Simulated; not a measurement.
# NiO2H2, r2SCAN: a self-consistent calculation at fixed positions

Program: an electronic-structure code (development build), plane waves with its own PAW datasets. The cell is strained, with displaced atoms. It was generated, and needn't be a real material.

## Input

Lengths are in Å, energies in eV and positions fractional. Keys for the starting density, mixing and convergence are left out.

```yaml
crystal:
  lattice:
    - [3.205883, -0.05406, -0.040722]
    - [-1.649758, 2.707994, 0.021094]
    - [-0.059986, 0.001247, 4.78196]
  atoms:
    - { symbol: Ni, position: [0.983811, 0.014066, 0.946592] }
    - { symbol: O, position: [0.327191, 0.627722, 0.239165] }
    - { symbol: O, position: [0.698056, 0.332564, 0.816339] }
    - { symbol: H, position: [0.28192, 0.614843, 0.457125] }
    - { symbol: H, position: [0.617165, 0.333153, 0.548665] }
kpoints:
  mp_grid: { grid: [7, 7, 4], shift: [0.0, 0.0, 0.0] }
magnetization:
  spin_polarized: false
scf:
  occupations: { method: cold, width: 0.1413 }
  lower_state_search: "off"
hamiltonian:
  pseudopotentials: { kind: paw }
  xc: r2scan
basis:
  ecutwfc: 500
```

## Result

- Free energy: -7010.9473 eV per cell, -1402.1895 eV per atom (its zero depends on the PAW datasets)
- Energy extrapolated to zero smearing: -7010.9465 eV per cell
- Valence electrons: 32
- k-points at the start of the run: 99
- Spin: not polarised

Electrons near each atom are the smooth valence density's integral over a sphere (radii in Å: Ni 1.38, O 0.95, H 0.66). The spheres may overlap, only waves up to 11 Å⁻¹ are summed, and the values aren't ionic charges.

| Atom | Electrons |
|---|---|
| Ni 1 | 17.94 |
| O 2 | 5.70 |
| O 3 | 5.71 |
| H 4 | 0.87 |
| H 5 | 0.54 |

Long-wave Fourier components of the smooth valence density, as the integral over the cell of the density times exp(-iG·r), in electrons:

| h k l | d, Å | Re | Im |
|---|---|---|---|
| 0 0 1 | 4.781 | 16.0 | 4.65 |
| 1 -1 0 | 2.792 | 8.40 | 3.32 |
| 1 0 0 | 2.709 | 9.13 | 1.40 |
| 0 1 0 | 2.680 | 7.32 | -1.80 |
| 1 -1 -1 | 2.435 | 4.80 | -1.60 |
| 0 0 2 | 2.390 | 3.67 | 9.70 |
| 1 -1 1 | 2.389 | 15.8 | 4.11 |
| 1 0 -1 | 2.379 | 18.0 | -2.04 |
| 0 1 -1 | 2.338 | 4.67 | -6.84 |
| 0 1 1 | 2.337 | 16.7 | 2.77 |
| 1 0 1 | 2.336 | 3.92 | 6.89 |
| 1 -1 -2 | 1.836 | 9.03 | -4.47 |
| 1 0 -2 | 1.812 | 11.5 | -4.34 |
| 1 -1 2 | 1.797 | 9.43 | 5.04 |

This state isn't known to be the ground state. Spin polarisation was switched off, and a magnetic state may lie much lower.
